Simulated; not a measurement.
# NiCuO2, PBE +U: a self-consistent calculation at fixed positions

Program: an electronic-structure code (development build), plane waves with its own PAW datasets. The cell is a known structure type with other elements put in, then strained and with its atoms displaced. It was generated, and needn't be a real material.

## Input

Lengths are in Å, energies in eV and positions fractional. Keys for the starting density, mixing and convergence are left out.

```yaml
crystal:
  lattice:
    - [3.030513, 0.045845, -0.080157]
    - [-1.475554, 2.573513, 0.030299]
    - [-0.175616, -1.751965, 5.645303]
  atoms:
    - { symbol: Ni, position: [0.504093, 0.948163, 0.536774] }
    - { symbol: Cu, position: [0.060296, 0.002512, 0.993223] }
    - { symbol: O, position: [0.035772, 0.253387, 0.32209] }
    - { symbol: O, position: [0.94096, 0.811552, 0.693229] }
kpoints:
  mp_grid: { grid: [7, 7, 3], shift: [0.5, 0.5, 0.5] }
magnetization:
  spin_polarized: true
scf:
  occupations: { method: fermi_dirac }
hamiltonian:
  pseudopotentials: { kind: paw }
  xc: pbe
  hubbard:
    projectors: all-electron-ortho-atomic
    sites:
      - { species: Cu, l: d, u_eff: 3.06 }
      - { species: Ni, l: d, u_eff: 6.23 }
      - { species: O, l: p, u_eff: 3.95 }
    double_counting: amf
basis:
  ecutwfc: 420
```

## Result

- Free energy: -13598.7813 eV per cell, -3399.6953 eV per atom (its zero depends on the PAW datasets)
- Energy extrapolated to zero smearing: -13598.7510 eV per cell
- Valence electrons: 49
- k-points at the start of the run: 74
- Spin: collinear
- Total spin moment of the cell: about 0.8 μB

Electrons near each atom are the smooth valence density's integral over a sphere (radii in Å: Ni 1.38, Cu 1.40, O 0.95). The spheres may overlap, only waves up to 11 Å⁻¹ are summed, and the values aren't ionic charges. The spin moments are the program's own, from other spheres that don't overlap.

| Atom | Electrons | Spin moment, μB |
|---|---|---|
| Ni 1 | 18.10 | 0.18 |
| Cu 2 | 19.16 | 0.25 |
| O 3 | 5.62 | 0.22 |
| O 4 | 5.87 | 0.10 |

Long-wave Fourier components of the smooth valence density, as its integral over the cell times exp(-iG·r), in electrons:

| h k l | d, Å | Re | Im |
|---|---|---|---|
| 0 0 1 | 5.633 | -2.88 | 4.64 |
| 0 0 2 | 2.816 | 19.7 | -4.01 |
| 1 0 0 | 2.598 | 7.73 | -4.07 |
| 0 1 -1 | 2.568 | 9.43 | -8.37 |
| 1 -1 0 | 2.567 | 4.43 | 0.46 |
| 1 0 -1 | 2.564 | 23.4 | -3.08 |
| 0 1 0 | 2.477 | 25.9 | 3.39 |
| 1 -1 1 | 2.440 | 26.9 | -9.53 |
| 1 -1 -1 | 2.244 | 16.1 | -8.48 |
| 0 1 -2 | 2.218 | 14.4 | 7.35 |
| 1 0 1 | 2.196 | 18.0 | -6.93 |
| 1 0 -2 | 2.137 | -4.88 | -11.0 |
| 0 1 1 | 2.052 | -4.88 | 0.84 |
| 1 -1 2 | 2.011 | -1.85 | 3.49 |

This state isn't known to be the ground state.
